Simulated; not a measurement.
# Ca4O6Cu2, r2SCAN +U: a self-consistent calculation at fixed positions

Program: an electronic-structure code (development build), plane waves with its own PAW datasets. The cell matches entry 1525978 of the Crystallography Open Database, at 0.966 times its volume per atom.

## Input

Lengths are in Å, energies in eV and positions fractional. Keys for the starting density, mixing and convergence are left out.

```yaml
crystal:
  lattice:
    - [0.0, 3.71934807, 0.0]
    - [6.04406417, -1.85967404, 1.60713791]
    - [-12.08812834, 0.0, 3.21427583]
  atoms:
    - { symbol: Ca, position: [0.0805, 0.161, 0.4195] }
    - { symbol: Ca, position: [0.5805, 0.161, 0.9195] }
    - { symbol: Ca, position: [0.4195, 0.839, 0.0805] }
    - { symbol: Ca, position: [0.9195, 0.839, 0.5805] }
    - { symbol: O, position: [0.0, 0.0, 0.0] }
    - { symbol: O, position: [0.5, 0.0, 0.5] }
    - { symbol: Cu, position: [0.0, 0.0, 0.5] }
    - { symbol: Cu, position: [0.5, 0.0, 0.0] }
    - { symbol: O, position: [0.1695, 0.339, 0.3305] }
    - { symbol: O, position: [0.6695, 0.339, 0.8305] }
    - { symbol: O, position: [0.3305, 0.661, 0.1695] }
    - { symbol: O, position: [0.8305, 0.661, 0.6695] }
kpoints:
  mp_grid: { grid: [6, 6, 3], shift: [0.0, 0.0, 0.0] }
magnetization:
  spin_polarized: true
scf:
  occupations: { method: fermi_dirac }
hamiltonian:
  pseudopotentials: { kind: paw }
  xc: r2scan
  hubbard:
    projectors: all-electron-ortho-atomic
    sites: [{ species: Cu, l: d, u_eff: 2.14 }]
basis:
  ecutwfc: 500
```

## Result

- Free energy: -23954.6474 eV per cell, -1996.2206 eV per atom (its zero depends on the PAW datasets)
- Energy extrapolated to zero smearing: -23954.5737 eV per cell
- Valence electrons: 114
- k-points at the start of the run: 34
- Spin: collinear
- Total spin moment of the cell: about 2.0 μB

Electrons near each atom are the smooth valence density's integral over a sphere (radii in Å: Ca 1.40, O 0.95, Cu 1.40). The spheres may overlap, only waves up to 11 Å⁻¹ are summed, and the values aren't ionic charges. The spin moments are the program's own, from other spheres that don't overlap.

| Atom | Electrons | Spin moment, μB |
|---|---|---|
| Ca 1 | 9.28 | 0.00 |
| Ca 2 | 9.28 | 0.00 |
| Ca 3 | 9.28 | 0.00 |
| Ca 4 | 9.28 | 0.00 |
| O 5 | 5.59 | 0.51 |
| O 6 | 5.59 | 0.51 |
| Cu 7 | 20.01 | 0.06 |
| Cu 8 | 20.01 | 0.06 |
| O 9 | 5.64 | 0.22 |
| O 10 | 5.64 | 0.22 |
| O 11 | 5.64 | 0.22 |
| O 12 | 5.64 | 0.22 |

Long-wave Fourier components of the smooth valence density, as its integral over the cell times exp(-iG·r), in electrons:

| h k l | d, Å | Re | Im |
|---|---|---|---|
| 0 1 -2 | 6.044 | 21.8 | 0.00 |
| 1 0 -1 | 3.555 | -24.1 | 0.00 |
| 1 -1 1 | 3.555 | -24.1 | 0.00 |
| 0 0 2 | 3.106 | 41.3 | 0.00 |
| 0 1 0 | 3.106 | 41.3 | 0.00 |
| 0 2 -4 | 3.022 | 12.7 | 0.00 |
| 1 1 -3 | 2.733 | -15.9 | 0.00 |
| 1 -2 3 | 2.733 | -15.9 | 0.00 |
| 0 1 -4 | 2.513 | 31.0 | 0.00 |
| 0 2 -2 | 2.513 | 31.0 | 0.00 |
| 1 -1 -1 | 2.432 | -52.9 | 0.00 |
| 1 0 1 | 2.432 | -52.9 | 0.00 |
| 1 0 -3 | 2.256 | -4.55 | 0.00 |
| 1 -1 3 | 2.256 | -4.55 | 0.00 |

This state isn't known to be the ground state.
